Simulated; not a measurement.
# Zr6N10, a composed functional: a self-consistent calculation at fixed positions

Program: an electronic-structure code (development build), plane waves with its own PAW datasets. The cell is a known structure type with other elements put in, at an estimated volume. It was generated, and needn't be a real material.

## Input

Lengths are in Å, energies in eV and positions fractional. Keys for the starting density, mixing and convergence are left out.

```yaml
crystal:
  lattice:
    - [2.942306, 0.0, 0.0]
    - [1.471153, -3.636246, 0.0]
    - [0.0, 0.0, -15.006478]
  atoms:
    - { symbol: Zr, position: [0.29644, 0.40712, 0.89682] }
    - { symbol: Zr, position: [0.70356, 0.59288, 0.39682] }
    - { symbol: Zr, position: [0.70356, 0.59288, 0.10318] }
    - { symbol: Zr, position: [0.29644, 0.40712, 0.60318] }
    - { symbol: Zr, position: [0.01064, 0.97872, 0.75] }
    - { symbol: Zr, position: [0.98936, 0.02128, 0.25] }
    - { symbol: "N", position: [0.0985, 0.803, 0.4922] }
    - { symbol: "N", position: [0.9015, 0.197, 0.9922] }
    - { symbol: "N", position: [0.9015, 0.197, 0.5078] }
    - { symbol: "N", position: [0.0985, 0.803, 0.0078] }
    - { symbol: "N", position: [0.5745, 0.851, 0.8554] }
    - { symbol: "N", position: [0.4255, 0.149, 0.3554] }
    - { symbol: "N", position: [0.4255, 0.149, 0.1446] }
    - { symbol: "N", position: [0.5745, 0.851, 0.6446] }
    - { symbol: "N", position: [0.2955, 0.409, 0.75] }
    - { symbol: "N", position: [0.7045, 0.591, 0.25] }
kpoints:
  mp_grid: { grid: [7, 5, 2], shift: [0.5, 0.5, 0.0] }
magnetization:
  spin_polarized: false
scf:
  occupations: { method: fermi_dirac, width: 0.0335 }
  lower_state_search: "off"
hamiltonian:
  pseudopotentials: { kind: paw }
  xc: { exchange: r2scan, correlation: pbe }
basis:
  ecutwfc: 500
```

## Result

- Free energy: -29031.3895 eV per cell, -1814.4618 eV per atom (its zero depends on the PAW datasets)
- Energy extrapolated to zero smearing: -29031.3771 eV per cell
- Valence electrons: 122
- k-points at the start of the run: 36
- Spin: not polarised

Electrons near each atom are the smooth valence density's integral over a sphere (radii in Å: Zr 1.40, N 1.02). The spheres may overlap, only waves up to 11 Å⁻¹ are summed, and the values aren't ionic charges.

| Atom | Electrons |
|---|---|
| Zr 1 | 10.58 |
| Zr 2 | 10.58 |
| Zr 3 | 10.58 |
| Zr 4 | 10.58 |
| Zr 5 | 10.83 |
| Zr 6 | 10.83 |
| N 7 | 5.16 |
| N 8 | 5.16 |
| N 9 | 5.16 |
| N 10 | 5.16 |
| N 11 | 5.10 |
| N 12 | 5.10 |
| N 13 | 5.10 |
| N 14 | 5.10 |
| N 15 | 5.22 |
| N 16 | 5.22 |

Long-wave Fourier components of the smooth valence density, as its integral over the cell times exp(-iG·r), in electrons:

| h k l | d, Å | Re | Im |
|---|---|---|---|
| 0 0 2 | 7.503 | -5.06 | 0.00 |
| 0 0 4 | 3.752 | -0.99 | 0.00 |
| 0 1 0 | 3.636 | -2.11 | 0.00 |
| 0 1 1 | 3.534 | 2.23 | 0.00 |
| 0 1 -1 | 3.534 | -2.23 | 0.00 |
| 0 1 2 | 3.272 | -10.2 | 0.00 |
| 0 1 -2 | 3.272 | -10.2 | 0.00 |
| 0 1 3 | 2.941 | 6.92 | 0.00 |
| 0 1 -3 | 2.941 | -6.92 | 0.00 |
| 1 0 0 | 2.728 | 0.88 | 0.00 |
| 1 1 0 | 2.728 | 0.88 | 0.00 |
| 1 0 1 | 2.684 | 14.0 | 0.00 |
| 1 0 -1 | 2.684 | -14.0 | 0.00 |
| 1 1 1 | 2.684 | -14.0 | 0.00 |

This state isn't known to be the ground state.
